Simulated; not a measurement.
# Mo2GeO8Rb, PBE: a self-consistent calculation at fixed positions

Program: an electronic-structure code (development build), plane waves with its own PAW datasets. The cell is a known structure type with other elements put in, then strained and with its atoms displaced. It was generated, and needn't be a real material.

## Input

Lengths are in Å, energies in eV and positions fractional. Keys for the starting density, mixing and convergence are left out.

```yaml
crystal:
  lattice:
    - [5.689084, 0.008811, 0.01931]
    - [-2.836911, 4.984566, 0.015488]
    - [0.025306, 0.038047, 7.675906]
  atoms:
    - { symbol: Mo, position: [0.330434, 0.668459, 0.242495] }
    - { symbol: Mo, position: [0.687019, 0.345389, 0.749741] }
    - { symbol: Ge, position: [0.997009, 0.005148, 0.015462] }
    - { symbol: O, position: [0.349197, 0.675042, 0.499296] }
    - { symbol: O, position: [0.679062, 0.339908, 0.505303] }
    - { symbol: Rb, position: [0.019088, 0.995023, 0.489957] }
    - { symbol: O, position: [0.16256, 0.312623, 0.183332] }
    - { symbol: O, position: [0.689909, 0.859521, 0.174277] }
    - { symbol: O, position: [0.174747, 0.853735, 0.171295] }
    - { symbol: O, position: [0.316979, 0.18697, 0.829504] }
    - { symbol: O, position: [0.846509, 0.693125, 0.843531] }
    - { symbol: O, position: [0.86883, 0.161774, 0.82176] }
kpoints:
  mp_grid: { grid: [4, 4, 3], shift: [0.0, 0.5, 0.0] }
magnetization:
  spin_polarized: false
scf:
  occupations: { method: fermi_dirac }
  lower_state_search: "off"
hamiltonian:
  pseudopotentials: { kind: paw }
  xc: pbe
basis:
  ecutwfc: 420
```

## Result

- Free energy: -22014.0465 eV per cell, -1834.5039 eV per atom (its zero depends on the PAW datasets)
- Energy extrapolated to zero smearing: -22013.9828 eV per cell
- Valence electrons: 99
- k-points at the start of the run: 24
- Spin: not polarised

Electrons near each atom are the smooth valence density's integral over a sphere (radii in Å: Mo 1.40, Ge 1.40, O 0.95, Rb 1.40). The spheres may overlap, only waves up to 11 Å⁻¹ are summed, and the values aren't ionic charges.

| Atom | Electrons |
|---|---|
| Mo 1 | 13.59 |
| Mo 2 | 13.21 |
| Ge 3 | 13.24 |
| O 4 | 5.46 |
| O 5 | 5.54 |
| Rb 6 | 7.47 |
| O 7 | 5.70 |
| O 8 | 5.71 |
| O 9 | 5.75 |
| O 10 | 5.59 |
| O 11 | 5.64 |
| O 12 | 5.64 |

Long-wave Fourier components of the smooth valence density, as its integral over the cell times exp(-iG·r), in electrons:

| h k l | d, Å | Re | Im |
|---|---|---|---|
| 0 0 1 | 7.676 | 10.2 | -1.89 |
| 0 1 0 | 4.989 | 9.23 | -0.51 |
| 1 0 0 | 4.949 | 11.1 | -0.49 |
| 1 -1 0 | 4.936 | 10.1 | 1.05 |
| 0 1 1 | 4.202 | 37.0 | -3.49 |
| 1 0 1 | 4.180 | -10.5 | 0.41 |
| 0 1 -1 | 4.164 | -10.1 | 3.35 |
| 1 -1 1 | 4.153 | 36.8 | 0.77 |
| 1 -1 -1 | 4.150 | -8.40 | 1.52 |
| 1 0 -1 | 4.139 | 37.9 | -0.39 |
| 0 0 2 | 3.838 | -9.32 | -1.68 |
| 0 1 2 | 3.057 | 18.9 | -0.79 |
| 1 0 2 | 3.049 | 6.43 | 1.04 |
| 1 -1 2 | 3.031 | 19.0 | -0.94 |

This state isn't known to be the ground state.
